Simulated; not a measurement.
# Si2Ag2Pr, r2SCAN: a self-consistent calculation at fixed positions

Program: an electronic-structure code (development build), plane waves with its own PAW datasets. The cell is a known structure type with other elements put in, at an estimated volume. It was generated, and needn't be a real material.

## Input

Lengths are in Å, energies in eV and positions fractional. Keys for the starting density, mixing and convergence are left out.

```yaml
crystal:
  lattice:
    - [0.0, 4.354294, 0.0]
    - [4.354294, 0.0, 0.0]
    - [2.177147, 2.177147, -5.178457]
  atoms:
    - { symbol: Si, position: [0.3708, 0.3708, 0.2584] }
    - { symbol: Si, position: [0.6292, 0.6292, 0.7416] }
    - { symbol: Ag, position: [0.25, 0.75, 0.5] }
    - { symbol: Ag, position: [0.75, 0.25, 0.5] }
    - { symbol: Pr, position: [0.0, 0.0, 0.0] }
kpoints:
  mp_grid: { grid: [5, 5, 4], shift: [0.0, 0.0, 0.0] }
magnetization:
  spin_polarized: false
scf:
  occupations: { method: fermi_dirac }
  lower_state_search: standard
hamiltonian:
  pseudopotentials: { kind: paw }
  xc: r2scan
basis:
  ecutwfc: 500
```

## Result

- Free energy: -23435.0407 eV per cell, -4687.0081 eV per atom (its zero depends on the PAW datasets)
- Energy extrapolated to zero smearing: -23434.8659 eV per cell
- Valence electrons: 59
- k-points at the start of the run: 33
- Spin: not polarised

Electrons near each atom are the smooth valence density's integral over a sphere (radii in Å: Si 1.40, Ag 1.40, Pr 1.40). The spheres may overlap, only waves up to 11 Å⁻¹ are summed, and the values aren't ionic charges.

| Atom | Electrons |
|---|---|
| Si 1 | 3.42 |
| Si 2 | 3.42 |
| Ag 3 | 18.37 |
| Ag 4 | 18.37 |
| Pr 5 | 10.32 |

Long-wave Fourier components of the smooth valence density, as its integral over the cell times exp(-iG·r), in electrons:

| h k l | d, Å | Re | Im |
|---|---|---|---|
| 0 0 1 | 5.178 | -23.6 | 0.00 |
| 0 1 0 | 4.014 | 5.01 | 0.00 |
| 0 1 1 | 4.014 | 5.01 | 0.00 |
| 1 0 0 | 4.014 | 5.01 | 0.00 |
| 1 0 1 | 4.014 | 5.01 | 0.00 |
| 1 1 1 | 3.079 | -17.8 | 0.00 |
| 1 -1 0 | 3.079 | -17.8 | 0.00 |
| 0 1 2 | 2.705 | 5.87 | 0.00 |
| 0 1 -1 | 2.705 | 5.86 | 0.00 |
| 1 0 2 | 2.705 | 5.87 | 0.00 |
| 1 0 -1 | 2.705 | 5.86 | 0.00 |
| 1 1 0 | 2.647 | 27.3 | 0.00 |
| 1 1 2 | 2.647 | 27.3 | 0.00 |
| 1 -1 1 | 2.647 | 27.3 | 0.00 |

This state isn't known to be the ground state.
